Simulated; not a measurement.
# Ni2Sb2, PBE +U: a self-consistent calculation at fixed positions

Program: an electronic-structure code (development build), plane waves with its own PAW datasets. The cell is a known structure type with other elements put in, at an estimated volume. It was generated, and needn't be a real material.

## Input

Lengths are in Å, energies in eV and positions fractional. Keys for the starting density, mixing and convergence are left out.

```yaml
crystal:
  lattice:
    - [2.67727047, 2.67727047, 0.0]
    - [-2.67727047, 2.67727047, 0.0]
    - [0.0, 0.0, 5.35454093]
  atoms:
    - { symbol: Ni, position: [0.0, 0.0, 0.0], spin: 3.0 }
    - { symbol: Ni, position: [0.5, 0.5, 0.5], spin: 3.0 }
    - { symbol: Sb, position: [0.0, 0.0, 0.5] }
    - { symbol: Sb, position: [0.5, 0.5, 0.0] }
kpoints:
  mp_grid: { grid: [5, 5, 4], shift: [0.0, 0.0, 0.5] }
magnetization:
  spin_polarized: true
scf:
  occupations: { method: fermi_dirac, width: 0.0228 }
hamiltonian:
  pseudopotentials: { kind: paw }
  xc: pbe
  hubbard:
    projectors: all-electron-ortho-atomic
    sites: [{ species: Ni, l: d, u_eff: 6.64 }]
basis:
  ecutwfc: 420
```

## Result

- Free energy: -24643.2134 eV per cell, -6160.8034 eV per atom (its zero depends on the PAW datasets)
- Energy extrapolated to zero smearing: -24643.2119 eV per cell
- Valence electrons: 66
- k-points at the start of the run: 50 (the crystal's symmetry wasn't imposed)
- Spin: collinear
- Total spin moment of the cell: about 1.3 μB

Electrons near each atom are the smooth valence density's integral over a sphere (radii in Å: Ni 1.38, Sb 1.40). The spheres may overlap, only waves up to 11 Å⁻¹ are summed, and the values aren't ionic charges. The spin moments are the program's own, from other spheres that don't overlap.

| Atom | Electrons | Spin moment, μB |
|---|---|---|
| Ni 1 | 17.59 | 0.85 |
| Ni 2 | 17.59 | 0.85 |
| Sb 3 | 13.14 | -0.09 |
| Sb 4 | 13.14 | -0.09 |

Long-wave Fourier components of the smooth valence density, as its integral over the cell times exp(-iG·r), in electrons:

| h k l | d, Å | Re | Im |
|---|---|---|---|
| 1 0 1 | 3.091 | 9.51 | 0.00 |
| 1 0 -1 | 3.091 | 9.51 | 0.00 |
| 0 1 1 | 3.091 | 9.51 | 0.00 |
| 0 1 -1 | 3.091 | 9.51 | 0.00 |
| 1 1 0 | 2.677 | 41.6 | 0.00 |
| 1 -1 0 | 2.677 | 41.6 | 0.00 |
| 0 0 2 | 2.677 | 41.6 | 0.00 |
| 1 1 1 | 2.395 | 0.04 | 0.00 |
| 1 1 -1 | 2.395 | 0.04 | 0.00 |
| 1 -1 1 | 2.395 | -0.04 | 0.00 |
| 1 -1 -1 | 2.395 | -0.04 | 0.00 |
| 0 2 0 | 1.893 | 31.1 | 0.00 |
| 2 0 0 | 1.893 | 31.1 | 0.00 |
| 1 1 2 | 1.893 | 31.0 | 0.00 |

This state isn't known to be the ground state.
